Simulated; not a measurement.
# CrO3Sr, PBE +U: a self-consistent calculation at fixed positions

Program: an electronic-structure code (development build), plane waves with its own PAW datasets. The cell is a known structure type with other elements put in, at an estimated volume. It was generated, and needn't be a real material.

## Input

Lengths are in Å, energies in eV and positions fractional. Keys for the starting density, mixing and convergence are left out.

```yaml
crystal:
  lattice:
    - [3.74215496, 0.0, 0.0]
    - [0.0, 3.74215496, 0.0]
    - [0.0, 0.0, 3.74215496]
  atoms:
    - { symbol: Cr, position: [0.0, 0.0, 0.0], spin: 3.0 }
    - { symbol: O, position: [0.5, 0.0, 0.0] }
    - { symbol: O, position: [0.0, 0.5, 0.0] }
    - { symbol: O, position: [0.0, 0.0, 0.5] }
    - { symbol: Sr, position: [0.5, 0.5, 0.5] }
kpoints:
  mp_grid: { grid: [5, 5, 5], shift: [0.5, 0.5, 0.5] }
magnetization:
  spin_polarized: true
scf:
  occupations: { method: fermi_dirac }
hamiltonian:
  pseudopotentials: { kind: paw }
  xc: pbe
  hubbard:
    sites: [{ species: Cr, l: d, u_eff: 3.92 }]
    projectors: all-electron-ortho-atomic
basis:
  ecutwfc: 420
```

## Result

- Free energy: -8624.9925 eV per cell, -1724.9985 eV per atom (its zero depends on the PAW datasets)
- Energy extrapolated to zero smearing: -8624.9518 eV per cell
- Valence electrons: 42
- k-points at the start of the run: 63 (the crystal's symmetry wasn't imposed)
- Spin: collinear
- Total spin moment of the cell: about 2.0 μB

Electrons near each atom are the smooth valence density's integral over a sphere (radii in Å: Cr 1.40, O 0.95, Sr 1.40). The spheres may overlap, only waves up to 11 Å⁻¹ are summed, and the values aren't ionic charges. The spin moments are the program's own, from other spheres that don't overlap.

| Atom | Electrons | Spin moment, μB |
|---|---|---|
| Cr 1 | 15.13 | 1.82 |
| O 2 | 5.79 | -0.08 |
| O 3 | 5.79 | -0.08 |
| O 4 | 5.79 | -0.08 |
| Sr 5 | 8.17 | 0.00 |

Eigenvalues of the Hubbard occupation matrices (spin up; spin down):

- Cr 1 3d: 0.38 0.38 0.85 0.85 0.85; 0.16 0.16 0.16 0.31 0.31

Long-wave Fourier components of the smooth valence density, as its integral over the cell times exp(-iG·r), in electrons:

| h k l | d, Å | Re | Im |
|---|---|---|---|
| 0 0 1 | 3.742 | 9.57 | 0.00 |
| 0 1 0 | 3.742 | 9.57 | 0.00 |
| 1 0 0 | 3.742 | 9.57 | 0.00 |
| 0 1 1 | 2.646 | 8.24 | 0.00 |
| 0 1 -1 | 2.646 | 8.24 | 0.00 |
| 1 0 1 | 2.646 | 8.24 | 0.00 |
| 1 0 -1 | 2.646 | 8.24 | 0.00 |
| 1 1 0 | 2.646 | 8.24 | 0.00 |
| 1 -1 0 | 2.646 | 8.24 | 0.00 |
| 1 1 1 | 2.160 | -5.77 | 0.00 |
| 1 1 -1 | 2.160 | -5.77 | 0.00 |
| 1 -1 1 | 2.160 | -5.77 | 0.00 |
| 1 -1 -1 | 2.160 | -5.77 | 0.00 |
| 0 0 2 | 1.871 | 16.2 | 0.00 |

This state isn't known to be the ground state.
